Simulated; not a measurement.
# W, a composed functional: a self-consistent calculation at fixed positions

Program: an electronic-structure code (development build), plane waves with its own PAW datasets. The system is an isolated atom, molecule or cluster in a periodic box.

## Input

Lengths are in Å, energies in eV and positions fractional. Keys for the starting density, mixing and convergence are left out.

```yaml
crystal:
  lattice:
    - [10.091224, 0.0, 0.0]
    - [0.0, 10.091224, 0.0]
    - [0.0, 0.0, 10.091224]
  atoms:
    - { symbol: W, position: [0.5, 0.5, 0.5], spin: 4.0 }
kpoints:
  mp_grid: { grid: [1, 1, 1], shift: [0, 0, 0] }
magnetization:
  spin_polarized: true
scf:
  occupations: { method: gaussian, width: 0.0172 }
hamiltonian:
  pseudopotentials: { kind: paw }
  xc: { exchange: pbe, correlation: pbe, exx: { coeff: 0.402 } }
basis:
  ecutwfc: 420
```

## Result

- Free energy: -10375.0289 eV per cell, -10375.0289 eV per atom (its zero depends on the PAW datasets)
- Valence electrons: 14
- k-points at the start of the run: 1
- Spin: collinear
- Total spin moment of the cell: about 6.0 μB

Electrons near each atom are the smooth valence density's integral over a sphere (radii in Å: W 1.40). The spheres may overlap, only waves up to 11 Å⁻¹ are summed, and the values aren't ionic charges. The spin moments are the program's own, from other spheres that don't overlap.

| Atom | Electrons | Spin moment, μB |
|---|---|---|
| W 1 | 12.11 | 6.00 |

Long-wave Fourier components of the smooth valence density, as its integral over the cell times exp(-iG·r), in electrons:

| h k l | d, Å | Re | Im |
|---|---|---|---|
| 0 0 1 | 10.091 | -13.1 | 0.00 |
| 0 1 0 | 10.091 | -13.1 | 0.00 |
| 1 0 0 | 10.091 | -13.1 | 0.00 |
| 0 1 1 | 7.136 | 12.3 | 0.00 |
| 0 1 -1 | 7.136 | 12.3 | 0.00 |
| 1 0 1 | 7.136 | 12.3 | 0.00 |
| 1 0 -1 | 7.136 | 12.3 | 0.00 |
| 1 1 0 | 7.136 | 12.3 | 0.00 |
| 1 -1 0 | 7.136 | 12.3 | 0.00 |
| 1 1 1 | 5.826 | -11.6 | 0.00 |
| 1 1 -1 | 5.826 | -11.6 | 0.00 |
| 1 -1 1 | 5.826 | -11.6 | 0.00 |
| 1 -1 -1 | 5.826 | -11.6 | 0.00 |
| 0 0 2 | 5.046 | 10.9 | 0.00 |

This state isn't known to be the ground state.
